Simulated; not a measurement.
# Ag4Pd4, PBE: a self-consistent calculation at fixed positions

Program: an electronic-structure code (development build), plane waves with its own PAW datasets. The cell is a known structure type with other elements put in, at an estimated volume. It was generated, and needn't be a real material.

## Input

Lengths are in Å, energies in eV and positions fractional. Keys for the starting density, mixing and convergence are left out.

```yaml
crystal:
  lattice:
    - [5.970065, 0.0, 0.0]
    - [0.0, 3.594223, 0.0]
    - [0.0, 0.0, 6.462579]
  atoms:
    - { symbol: Ag, position: [0.19, 0.25, 0.575] }
    - { symbol: Ag, position: [0.31, 0.75, 0.075] }
    - { symbol: Ag, position: [0.69, 0.25, 0.925] }
    - { symbol: Ag, position: [0.81, 0.75, 0.425] }
    - { symbol: Pd, position: [0.005, 0.25, 0.188] }
    - { symbol: Pd, position: [0.495, 0.75, 0.688] }
    - { symbol: Pd, position: [0.505, 0.25, 0.312] }
    - { symbol: Pd, position: [0.995, 0.75, 0.812] }
kpoints:
  mp_grid: { grid: [3, 5, 3], shift: [0.5, 0.5, 0.5] }
magnetization:
  spin_polarized: false
scf:
  occupations: { method: fermi_dirac }
  lower_state_search: "off"
hamiltonian:
  pseudopotentials: { kind: paw }
  xc: pbe
basis:
  ecutwfc: 420
```

## Result

- Free energy: -58250.9744 eV per cell, -7281.3718 eV per atom (its zero depends on the PAW datasets)
- Energy extrapolated to zero smearing: -58250.8934 eV per cell
- Valence electrons: 148
- k-points at the start of the run: 12
- Spin: not polarised

Electrons near each atom are the smooth valence density's integral over a sphere (radii in Å: Ag 1.40, Pd 1.40). The spheres may overlap, only waves up to 11 Å⁻¹ are summed, and the values aren't ionic charges.

| Atom | Electrons |
|---|---|
| Ag 1 | 18.22 |
| Ag 2 | 18.22 |
| Ag 3 | 18.22 |
| Ag 4 | 18.22 |
| Pd 5 | 17.33 |
| Pd 6 | 17.33 |
| Pd 7 | 17.33 |
| Pd 8 | 17.33 |

Long-wave Fourier components of the smooth valence density, as its integral over the cell times exp(-iG·r), in electrons:

| h k l | d, Å | Re | Im |
|---|---|---|---|
| 1 0 1 | 4.385 | 1.77 | 0.00 |
| 1 0 -1 | 4.385 | 1.77 | 0.00 |
| 0 0 2 | 3.231 | -3.86 | 0.00 |
| 0 1 1 | 3.141 | -21.0 | 0.00 |
| 0 1 -1 | 3.141 | 21.0 | 0.00 |
| 2 0 0 | 2.985 | 9.64 | 0.00 |
| 1 0 2 | 2.842 | -37.4 | 0.00 |
| 1 0 -2 | 2.842 | 37.4 | 0.00 |
| 1 1 1 | 2.780 | 38.8 | 0.00 |
| 1 1 -1 | 2.780 | 38.8 | 0.00 |
| 1 -1 1 | 2.780 | -38.8 | 0.00 |
| 1 -1 -1 | 2.780 | -38.8 | 0.00 |
| 2 0 1 | 2.710 | 12.0 | 0.00 |
| 2 0 -1 | 2.710 | -12.0 | 0.00 |

This state isn't known to be the ground state.
